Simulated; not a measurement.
# Sb2P2O10, a composed functional: a self-consistent calculation at fixed positions

Program: an electronic-structure code (development build), plane waves with its own PAW datasets. The cell is a slab in vacuum. It was generated, and needn't be a real material.

## Input

Lengths are in Å, energies in eV and positions fractional. Keys for the starting density, mixing and convergence are left out.

```yaml
crystal:
  lattice:
    - [7.346983, 0.0, 0.0]
    - [0.204373, -8.163686, 0.0]
    - [0.0, 0.0, 19.62843099]
  atoms:
    - { symbol: Sb, position: [0.183441, 0.537593, 0.56695469] }
    - { symbol: Sb, position: [0.689152, 0.534673, 0.56506575] }
    - { symbol: P, position: [0.926881, 0.20181, 0.56441161] }
    - { symbol: P, position: [0.434409, 0.873108, 0.56364766] }
    - { symbol: O, position: [0.389284, 0.269924, 0.43535691] }
    - { symbol: O, position: [0.271626, 0.762757, 0.53607197] }
    - { symbol: O, position: [0.774586, 0.315372, 0.53532461] }
    - { symbol: O, position: [0.887113, 0.818534, 0.43304531] }
    - { symbol: O, position: [0.657583, 0.599603, 0.46289942] }
    - { symbol: O, position: [0.009109, 0.097396, 0.50696838] }
    - { symbol: O, position: [0.516243, 0.982329, 0.50909275] }
    - { symbol: O, position: [0.156593, 0.486383, 0.46423851] }
    - { symbol: O, position: [0.932573, 0.629808, 0.56275178] }
    - { symbol: O, position: [0.435356, 0.447214, 0.5646107] }
kpoints:
  mp_grid: { grid: [3, 3, 1], shift: [0.5, 0.0, 0.0] }
magnetization:
  spin_polarized: false
scf:
  occupations: { method: fermi_dirac }
  lower_state_search: "off"
hamiltonian:
  pseudopotentials: { kind: paw }
  xc:
    exchange: { pbe: { weight: 1.0, kappa: 1.297, mu: 0.1288 } }
    correlation: pbe
efield:
  axis: 3
  dipole_correction: true
  amplitude: -0.108
basis:
  ecutwfc: 420
```

## Result

- Free energy: -19869.8655 eV per cell, -1419.2761 eV per atom (its zero depends on the PAW datasets)
- Energy extrapolated to zero smearing: -19869.4962 eV per cell
- Valence electrons: 100
- k-points at the start of the run: 5
- Spin: not polarised

Electrons near each atom are the smooth valence density's integral over a sphere (radii in Å: Sb 1.40, P 1.39, O 0.95). The spheres may overlap, only waves up to 11 Å⁻¹ are summed, and the values aren't ionic charges.

| Atom | Electrons |
|---|---|
| Sb 1 | 13.41 |
| Sb 2 | 13.45 |
| P 3 | 6.78 |
| P 4 | 6.47 |
| O 5 | 5.00 |
| O 6 | 5.76 |
| O 7 | 5.87 |
| O 8 | 5.00 |
| O 9 | 5.28 |
| O 10 | 5.67 |
| O 11 | 5.67 |
| O 12 | 5.28 |
| O 13 | 5.65 |
| O 14 | 5.62 |

Long-wave Fourier components of the smooth valence density, as the integral over the cell of the density times exp(-iG·r), in electrons:

| h k l | d, Å | Re | Im |
|---|---|---|---|
| 0 0 1 | 19.628 | -92.9 | 15.8 |
| 0 0 2 | 9.814 | 73.8 | -27.6 |
| 0 1 0 | 8.164 | -31.6 | 7.59 |
| 0 1 1 | 7.538 | 26.2 | -17.5 |
| 0 1 -1 | 7.538 | 30.8 | 3.83 |
| 1 0 0 | 7.345 | 0.42 | 0.75 |
| 1 0 1 | 6.879 | -0.27 | -0.67 |
| 1 0 -1 | 6.879 | -0.47 | -0.80 |
| 0 0 3 | 6.543 | -47.5 | 33.1 |
| 0 1 2 | 6.276 | -15.8 | 23.4 |
| 0 1 -2 | 6.276 | -24.1 | -13.9 |
| 1 0 2 | 5.880 | 0.12 | 0.59 |
| 1 0 -2 | 5.880 | 0.35 | 0.81 |
| 1 1 0 | 5.529 | 0.66 | 0.99 |

This state isn't known to be the ground state.
